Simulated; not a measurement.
# ZrMg2Rh2NaHO3, a composed functional: a self-consistent calculation at fixed positions

Program: an electronic-structure code (development build), plane waves with its own PAW datasets. The cell is a stack of two films. It was generated, and needn't be a real material.

## Input

Lengths are in Å, energies in eV and positions fractional. Keys for the starting density, mixing and convergence are left out.

```yaml
crystal:
  lattice:
    - [3.751965, -0.023373, 0.0154]
    - [0.023373, -3.829938, -0.054614]
    - [0.035585, 0.126202, 8.976044]
  atoms:
    - { symbol: Zr, position: [0.331187, 0.017463, 0.365961] }
    - { symbol: Mg, position: [0.851956, 0.519609, 0.517073] }
    - { symbol: Mg, position: [0.81079, 0.510604, 0.234852] }
    - { symbol: Rh, position: [0.318065, 0.502405, 0.073475] }
    - { symbol: Rh, position: [0.824129, 0.008027, 0.078536] }
    - { symbol: Na, position: [0.752424, 0.434858, 0.876962] }
    - { symbol: H, position: [0.257576, 0.934461, 0.679963] }
    - { symbol: O, position: [0.245278, 0.459946, 0.707107] }
    - { symbol: O, position: [0.762915, 0.92209, 0.678982] }
    - { symbol: O, position: [0.271345, 0.937787, 0.878993] }
kpoints:
  mp_grid: { grid: [5, 5, 2], shift: [0.5, 0.5, 0.0] }
magnetization:
  spin_polarized: false
scf:
  occupations: { method: fermi_dirac }
  lower_state_search: "off"
hamiltonian:
  pseudopotentials: { kind: paw }
  xc:
    exchange: { pbe: { weight: 1.0, kappa: 0.88, mu: 0.1338 } }
    correlation: lyp
basis:
  ecutwfc: 420
```

## Result

- Free energy: -23791.2101 eV per cell, -2379.1210 eV per atom (its zero depends on the PAW datasets)
- Energy extrapolated to zero smearing: -23791.0510 eV per cell
- Valence electrons: 94
- k-points at the start of the run: 26
- Spin: not polarised

Electrons near each atom are the smooth valence density's integral over a sphere (radii in Å: Zr 1.40, Mg 1.40, Rh 1.40, Na 1.40, H 0.66, O 0.95). The spheres may overlap, only waves up to 11 Å⁻¹ are summed, and the values aren't ionic charges.

| Atom | Electrons |
|---|---|
| Zr 1 | 9.93 |
| Mg 2 | 9.21 |
| Mg 3 | 10.02 |
| Rh 4 | 16.34 |
| Rh 5 | 16.33 |
| Na 6 | 8.69 |
| H 7 | 0.38 |
| O 8 | 5.34 |
| O 9 | 5.37 |
| O 10 | 5.33 |

Long-wave Fourier components of the smooth valence density, as its integral over the cell times exp(-iG·r), in electrons:

| h k l | d, Å | Re | Im |
|---|---|---|---|
| 0 0 1 | 8.973 | 18.7 | -9.56 |
| 0 0 2 | 4.487 | 6.45 | -11.9 |
| 0 1 0 | 3.829 | -10.3 | 0.55 |
| 1 0 0 | 3.752 | 4.40 | 8.75 |
| 0 1 -1 | 3.558 | 0.51 | -1.90 |
| 0 1 1 | 3.486 | -0.94 | -2.53 |
| 1 0 1 | 3.472 | -1.04 | -0.73 |
| 1 0 -1 | 3.451 | -3.62 | -0.56 |
| 0 0 3 | 2.991 | -0.56 | -11.5 |
| 0 1 -2 | 2.954 | -3.00 | -5.07 |
| 1 0 2 | 2.890 | 7.44 | -4.99 |
| 0 1 2 | 2.872 | 2.54 | 4.56 |
| 1 0 -2 | 2.866 | -4.40 | 5.66 |
| 1 1 0 | 2.696 | -0.77 | -0.39 |

This state isn't known to be the ground state.
